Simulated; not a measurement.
# Sr3Cd2Sb4, PBE: a self-consistent calculation at fixed positions

Program: an electronic-structure code (development build), plane waves with its own PAW datasets. The cell is a known structure type with other elements put in, then strained and with its atoms displaced. It was generated, and needn't be a real material.

## Input

Lengths are in Å, energies in eV and positions fractional. Keys for the starting density, mixing and convergence are left out.

```yaml
crystal:
  lattice:
    - [-0.013287, 4.75787, 0.000927]
    - [8.495362, -2.403277, -0.003249]
    - [2.767477, -0.009284, -6.731146]
  atoms:
    - { symbol: Sr, position: [0.159448, 0.284577, 0.399329] }
    - { symbol: Sr, position: [0.894533, 0.712604, 0.586653] }
    - { symbol: Sr, position: [0.981201, 0.965896, 0.992371] }
    - { symbol: Cd, position: [0.324672, 0.672315, 0.959464] }
    - { symbol: Cd, position: [0.651291, 0.345632, 0.006179] }
    - { symbol: Sb, position: [0.215586, 0.422729, 0.82232] }
    - { symbol: Sb, position: [0.770776, 0.574947, 0.197511] }
    - { symbol: Sb, position: [0.489769, 0.002128, 0.679844] }
    - { symbol: Sb, position: [0.511422, 0.003, 0.300387] }
kpoints:
  mp_grid: { grid: [4, 3, 3], shift: [0.0, 0.0, 0.0] }
magnetization:
  spin_polarized: false
scf:
  occupations: { method: fermi_dirac }
  lower_state_search: "off"
hamiltonian:
  pseudopotentials: { kind: paw }
  xc: pbe
basis:
  ecutwfc: 420
```

## Result

- Free energy: -53084.8624 eV per cell, -5898.3180 eV per atom (its zero depends on the PAW datasets)
- Energy extrapolated to zero smearing: -53084.8335 eV per cell
- Valence electrons: 130
- k-points at the start of the run: 19
- Spin: not polarised

Electrons near each atom are the smooth valence density's integral over a sphere (radii in Å: Sr 1.40, Cd 1.40, Sb 1.40). The spheres may overlap, only waves up to 11 Å⁻¹ are summed, and the values aren't ionic charges.

| Atom | Electrons |
|---|---|
| Sr 1 | 8.01 |
| Sr 2 | 8.02 |
| Sr 3 | 8.09 |
| Cd 4 | 18.91 |
| Cd 5 | 18.92 |
| Sb 6 | 13.33 |
| Sb 7 | 13.28 |
| Sb 8 | 13.25 |
| Sb 9 | 13.21 |

Long-wave Fourier components of the smooth valence density, as its integral over the cell times exp(-iG·r), in electrons:

| h k l | d, Å | Re | Im |
|---|---|---|---|
| 0 1 0 | 7.850 | -11.7 | 2.29 |
| 0 0 1 | 6.730 | 30.8 | 2.40 |
| 0 1 1 | 6.469 | -28.4 | 0.03 |
| 1 -1 0 | 4.560 | -17.2 | -4.08 |
| 1 0 0 | 4.547 | -20.7 | -1.78 |
| 0 1 -1 | 4.356 | -22.4 | 2.28 |
| 0 2 1 | 4.146 | -12.8 | 4.06 |
| 1 -1 -1 | 3.986 | 13.1 | 3.21 |
| 1 0 1 | 3.976 | 13.1 | 0.43 |
| 0 2 0 | 3.925 | 14.3 | 3.43 |
| 0 1 2 | 3.634 | -3.17 | -4.83 |
| 1 -1 1 | 3.594 | -18.7 | -3.39 |
| 1 0 -1 | 3.589 | -26.1 | -0.84 |
| 1 -2 0 | 3.529 | -9.91 | 4.77 |

This state isn't known to be the ground state.
